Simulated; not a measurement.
# Cl2O8Cu4As2, r2SCAN: a self-consistent calculation at fixed positions

Program: an electronic-structure code (development build), plane waves with its own PAW datasets. The cell is strained, with displaced atoms. It was generated, and needn't be a real material.

## Input

Lengths are in Å, energies in eV and positions fractional. Keys for the starting density, mixing and convergence are left out.

```yaml
crystal:
  lattice:
    - [6.924008, -0.002293, -0.050305]
    - [-0.002197, 6.519977, 0.039118]
    - [-0.133047, 0.029289, 4.893015]
  atoms:
    - { symbol: Cl, position: [0.265354, 0.239607, 0.825639] }
    - { symbol: Cl, position: [0.77117, 0.73642, 0.141039] }
    - { symbol: O, position: [0.1791, 0.544665, 0.323705] }
    - { symbol: O, position: [0.812658, 0.042325, 0.683894] }
    - { symbol: O, position: [0.8082, 0.452325, 0.704226] }
    - { symbol: O, position: [0.220641, 0.9154, 0.327704] }
    - { symbol: Cu, position: [0.002169, 0.998787, 0.033308] }
    - { symbol: Cu, position: [0.976968, 0.506539, 0.981291] }
    - { symbol: O, position: [0.444264, 0.728386, 0.660858] }
    - { symbol: O, position: [0.552822, 0.247346, 0.311367] }
    - { symbol: O, position: [0.065322, 0.758739, 0.748313] }
    - { symbol: O, position: [0.923017, 0.260967, 0.262717] }
    - { symbol: Cu, position: [0.279517, 0.239075, 0.339004] }
    - { symbol: Cu, position: [0.743795, 0.760467, 0.665639] }
    - { symbol: As, position: [0.222244, 0.733172, 0.558647] }
    - { symbol: As, position: [0.749787, 0.244087, 0.475789] }
kpoints:
  mp_grid: { grid: [3, 3, 4], shift: [0.5, 0.5, 0.5] }
magnetization:
  spin_polarized: false
scf:
  occupations: { method: gaussian, width: 0.2332 }
  lower_state_search: "off"
hamiltonian:
  pseudopotentials: { kind: paw }
  xc: r2scan
basis:
  ecutwfc: 500
```

## Result

- Free energy: -42959.5031 eV per cell, -2684.9689 eV per atom (its zero depends on the PAW datasets)
- Energy extrapolated to zero smearing: -42959.3017 eV per cell
- Valence electrons: 168
- k-points at the start of the run: 18
- Spin: not polarised

Electrons near each atom are the smooth valence density's integral over a sphere (radii in Å: Cl 1.28, O 0.95, Cu 1.40, As 1.40). The spheres may overlap, only waves up to 11 Å⁻¹ are summed, and the values aren't ionic charges.

| Atom | Electrons |
|---|---|
| Cl 1 | 6.22 |
| Cl 2 | 6.34 |
| O 3 | 5.76 |
| O 4 | 5.81 |
| O 5 | 5.78 |
| O 6 | 5.85 |
| Cu 7 | 18.37 |
| Cu 8 | 18.96 |
| O 9 | 5.86 |
| O 10 | 5.94 |
| O 11 | 6.18 |
| O 12 | 5.87 |
| Cu 13 | 18.51 |
| Cu 14 | 18.67 |
| As 15 | 18.38 |
| As 16 | 17.19 |

Long-wave Fourier components of the smooth valence density, as its integral over the cell times exp(-iG·r), in electrons:

| h k l | d, Å | Re | Im |
|---|---|---|---|
| 1 0 0 | 6.920 | 41.1 | 2.83 |
| 0 1 0 | 6.520 | 0.09 | 2.09 |
| 0 0 1 | 4.892 | -16.0 | 2.00 |
| 1 -1 0 | 4.746 | 3.40 | -8.42 |
| 1 1 0 | 4.745 | -5.45 | 5.07 |
| 1 0 -1 | 4.061 | 56.9 | 2.14 |
| 0 1 1 | 3.936 | -39.0 | -3.47 |
| 1 0 1 | 3.931 | 8.67 | 5.33 |
| 0 1 -1 | 3.890 | 37.2 | 6.15 |
| 1 -1 -1 | 3.463 | 18.8 | -1.48 |
| 2 0 0 | 3.460 | -28.9 | 8.36 |
| 1 1 -1 | 3.431 | -14.6 | -2.76 |
| 1 1 1 | 3.381 | -10.9 | -8.07 |
| 1 -1 1 | 3.353 | 7.83 | -6.28 |

This state isn't known to be the ground state.
